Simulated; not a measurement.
# Cd6Nd2, PBE: a self-consistent calculation at fixed positions

Program: an electronic-structure code (development build), plane waves with its own PAW datasets. The cell is a known structure type with other elements put in, at an estimated volume. It was generated, and needn't be a real material.

## Input

Lengths are in Å, energies in eV and positions fractional. Keys for the starting density, mixing and convergence are left out.

```yaml
crystal:
  lattice:
    - [3.46717854, 5.46243718, 0.0]
    - [3.46717854, -5.46243718, 0.0]
    - [0.0, 0.0, -4.83104565]
  atoms:
    - { symbol: Cd, position: [0.3079, 0.1179, 0.75], spin: 0.0 }
    - { symbol: Cd, position: [0.6921, 0.8821, 0.25], spin: 0.0 }
    - { symbol: Cd, position: [0.1179, 0.3079, 0.25], spin: 0.0 }
    - { symbol: Cd, position: [0.8821, 0.6921, 0.75], spin: 0.0 }
    - { symbol: Cd, position: [0.8249, 0.1751, 0.75], spin: 0.0 }
    - { symbol: Cd, position: [0.1751, 0.8249, 0.25], spin: 0.0 }
    - { symbol: Nd, position: [0.3679, 0.6321, 0.75], spin: 3.0 }
    - { symbol: Nd, position: [0.6321, 0.3679, 0.25], spin: -3.0 }
kpoints:
  mp_grid: { grid: [3, 3, 4], shift: [0.0, 0.0, 0.0] }
magnetization:
  spin_polarized: true
scf:
  occupations: { method: fermi_dirac }
hamiltonian:
  pseudopotentials: { kind: paw }
  xc: pbe
basis:
  ecutwfc: 420
```

## Result

- Free energy: -64190.4897 eV per cell, -8023.8112 eV per atom (its zero depends on the PAW datasets)
- Energy extrapolated to zero smearing: -64190.3053 eV per cell
- Valence electrons: 148
- k-points at the start of the run: 19 (the crystal's symmetry wasn't imposed)
- Spin: collinear
- Total spin moment of the cell: about 0.0 μB

Electrons near each atom are the smooth valence density's integral over a sphere (radii in Å: Cd 1.40, Nd 1.40). The spheres may overlap, only waves up to 11 Å⁻¹ are summed, and the values aren't ionic charges. The spin moments are the program's own, from other spheres that don't overlap.

| Atom | Electrons | Spin moment, μB |
|---|---|---|
| Cd 1 | 18.85 | 0.00 |
| Cd 2 | 18.85 | 0.00 |
| Cd 3 | 18.85 | 0.00 |
| Cd 4 | 18.85 | 0.00 |
| Cd 5 | 18.81 | 0.00 |
| Cd 6 | 18.81 | 0.00 |
| Nd 7 | 11.62 | 3.38 |
| Nd 8 | 11.62 | -3.38 |

Long-wave Fourier components of the smooth valence density, as the integral over the cell of the density times exp(-iG·r), in electrons:

| h k l | d, Å | Re | Im |
|---|---|---|---|
| 0 1 0 | 5.855 | 14.6 | 0.00 |
| 1 0 0 | 5.855 | 14.6 | 0.00 |
| 1 -1 0 | 5.462 | 3.23 | 0.00 |
| 0 1 1 | 3.726 | 7.06 | 0.00 |
| 0 1 -1 | 3.726 | -7.06 | 0.00 |
| 1 0 1 | 3.726 | -7.06 | 0.00 |
| 1 0 -1 | 3.726 | 7.06 | 0.00 |
| 1 -1 1 | 3.619 | 15.6 | 0.00 |
| 1 -1 -1 | 3.619 | -15.6 | 0.00 |
| 1 1 0 | 3.467 | -7.71 | 0.00 |
| 1 -2 0 | 3.224 | -19.4 | 0.00 |
| 2 -1 0 | 3.224 | -19.4 | 0.00 |
| 0 2 0 | 2.927 | -34.2 | 0.00 |
| 2 0 0 | 2.927 | -34.2 | 0.00 |

This state isn't known to be the ground state. An open f shell has many self-consistent states, and a run often ends in a higher one.
